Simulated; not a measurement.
# Tl2S4Cr2, r2SCAN: a self-consistent calculation at fixed positions

Program: an electronic-structure code (development build), plane waves with its own PAW datasets. The cell is strained, with displaced atoms. It was generated, and needn't be a real material.

## Input

Lengths are in Å, energies in eV and positions fractional. Keys for the starting density, mixing and convergence are left out.

```yaml
crystal:
  lattice:
    - [5.300406, 3.057056, 0.012684]
    - [-1.762388, 3.04941, 0.000207]
    - [1.779686, 1.026948, 7.291635]
  atoms:
    - { symbol: Tl, position: [0.372239, 0.537408, 0.48047] }
    - { symbol: Tl, position: [0.826943, 0.983048, 0.492258] }
    - { symbol: S, position: [0.094457, 0.543162, 0.187051] }
    - { symbol: S, position: [0.589097, 0.010307, 0.172244] }
    - { symbol: Cr, position: [0.995808, 0.99182, 0.985222] }
    - { symbol: Cr, position: [0.477919, 0.531903, 0.003177] }
    - { symbol: S, position: [0.405426, 0.046044, 0.815505] }
    - { symbol: S, position: [0.894841, 0.482129, 0.833879] }
kpoints:
  mp_grid: { grid: [3, 5, 3], shift: [0.5, 0.0, 0.0] }
magnetization:
  spin_polarized: false
scf:
  occupations: { method: fermi_dirac }
  lower_state_search: "off"
hamiltonian:
  pseudopotentials: { kind: paw }
  xc: r2scan
basis:
  ecutwfc: 500
```

## Result

- Free energy: -33308.2546 eV per cell, -4163.5318 eV per atom (its zero depends on the PAW datasets)
- Energy extrapolated to zero smearing: -33308.0811 eV per cell
- Valence electrons: 78
- k-points at the start of the run: 23
- Spin: not polarised

Electrons near each atom are the smooth valence density's integral over a sphere (radii in Å: Tl 1.40, S 1.32, Cr 1.40). The spheres may overlap, only waves up to 11 Å⁻¹ are summed, and the values aren't ionic charges.

| Atom | Electrons |
|---|---|
| Tl 1 | 11.23 |
| Tl 2 | 11.22 |
| S 3 | 5.38 |
| S 4 | 5.43 |
| Cr 5 | 13.45 |
| Cr 6 | 13.47 |
| S 7 | 5.41 |
| S 8 | 5.45 |

Long-wave Fourier components of the smooth valence density, as the integral over the cell of the density times exp(-iG·r), in electrons:

| h k l | d, Å | Re | Im |
|---|---|---|---|
| 0 0 1 | 7.287 | 12.2 | -1.12 |
| 1 0 0 | 5.886 | -2.63 | 0.51 |
| 1 0 1 | 5.349 | 1.51 | -1.00 |
| 1 0 -1 | 4.068 | 2.73 | -3.72 |
| 0 0 2 | 3.644 | 28.3 | 4.49 |
| 1 0 2 | 3.564 | -1.25 | 2.91 |
| 0 1 0 | 3.522 | 0.37 | 4.66 |
| 0 1 1 | 3.171 | 1.71 | 1.36 |
| 0 1 -1 | 3.171 | -1.95 | -1.99 |
| 2 0 1 | 3.032 | 16.5 | -8.94 |
| 1 -1 0 | 3.023 | 16.8 | 13.4 |
| 1 1 0 | 3.021 | 18.8 | 11.3 |
| 2 0 0 | 2.943 | 17.7 | 15.6 |
| 1 -1 1 | 2.943 | 12.8 | -8.26 |

This state isn't known to be the ground state. Spin polarisation was switched off, and a magnetic state may lie much lower.
